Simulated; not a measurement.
# Ir6Sn5B2, r2SCAN: a self-consistent calculation at fixed positions

Program: an electronic-structure code (development build), plane waves with its own PAW datasets. The cell is strained, with displaced atoms. It was generated, and needn't be a real material.

## Input

Lengths are in Å, energies in eV and positions fractional. Keys for the starting density, mixing and convergence are left out.

```yaml
crystal:
  lattice:
    - [6.735629, 0.009245, 0.009704]
    - [-3.359808, 5.838799, 0.00589]
    - [0.008234, 0.010525, 5.709706]
  atoms:
    - { symbol: Ir, position: [0.255937, 0.998343, 0.281736] }
    - { symbol: Ir, position: [0.768439, 0.763791, 0.738886] }
    - { symbol: Ir, position: [0.017706, 0.253885, 0.243142] }
    - { symbol: Ir, position: [0.258184, 0.996821, 0.739133] }
    - { symbol: Ir, position: [0.735845, 0.755465, 0.252177] }
    - { symbol: Ir, position: [0.0071, 0.270768, 0.741858] }
    - { symbol: Sn, position: [0.339843, 0.672595, 0.482107] }
    - { symbol: Sn, position: [0.674182, 0.343604, 0.510742] }
    - { symbol: Sn, position: [0.014668, 0.5971, 0.029446] }
    - { symbol: Sn, position: [0.60281, 0.980307, 0.993487] }
    - { symbol: Sn, position: [0.402945, 0.403402, 0.004392] }
    - { symbol: B, position: [0.007874, 0.026692, 0.002405] }
    - { symbol: B, position: [0.985007, 0.982307, 0.483933] }
kpoints:
  mp_grid: { grid: [3, 3, 3], shift: [0.0, 0.0, 0.0] }
magnetization:
  spin_polarized: false
scf:
  occupations: { method: fermi_dirac }
  lower_state_search: "off"
hamiltonian:
  pseudopotentials: { kind: paw }
  xc: r2scan
basis:
  ecutwfc: 500
```

## Result

- Free energy: -102201.2599 eV per cell, -7861.6354 eV per atom (its zero depends on the PAW datasets)
- Energy extrapolated to zero smearing: -102201.1942 eV per cell
- Valence electrons: 178
- k-points at the start of the run: 14
- Spin: not polarised

Electrons near each atom are the smooth valence density's integral over a sphere (radii in Å: Ir 1.40, Sn 1.40, B 1.15). The spheres may overlap, only waves up to 11 Å⁻¹ are summed, and the values aren't ionic charges.

| Atom | Electrons |
|---|---|
| Ir 1 | 16.17 |
| Ir 2 | 16.20 |
| Ir 3 | 16.33 |
| Ir 4 | 16.07 |
| Ir 5 | 16.26 |
| Ir 6 | 16.09 |
| Sn 7 | 12.23 |
| Sn 8 | 12.15 |
| Sn 9 | 12.32 |
| Sn 10 | 12.39 |
| Sn 11 | 12.34 |
| B 12 | 3.15 |
| B 13 | 3.30 |

Long-wave Fourier components of the smooth valence density, as its integral over the cell times exp(-iG·r), in electrons:

| h k l | d, Å | Re | Im |
|---|---|---|---|
| 0 1 0 | 5.843 | 13.9 | 2.47 |
| 1 0 0 | 5.843 | 14.0 | -2.53 |
| 1 -1 0 | 5.829 | 13.7 | 3.88 |
| 0 0 1 | 5.710 | 6.27 | -2.55 |
| 1 0 1 | 4.092 | 0.86 | 1.51 |
| 0 1 1 | 4.091 | 2.79 | 0.74 |
| 1 -1 1 | 4.080 | 5.85 | 4.35 |
| 1 -1 -1 | 4.077 | 0.83 | 7.17 |
| 0 1 -1 | 4.076 | -1.79 | -2.50 |
| 1 0 -1 | 4.075 | 6.24 | 0.32 |
| 1 1 0 | 3.376 | -16.8 | -25.5 |
| 1 -2 0 | 3.368 | -9.49 | -24.4 |
| 2 -1 0 | 3.368 | -14.2 | 27.9 |
| 0 2 0 | 2.922 | -10.8 | 8.56 |

This state isn't known to be the ground state.
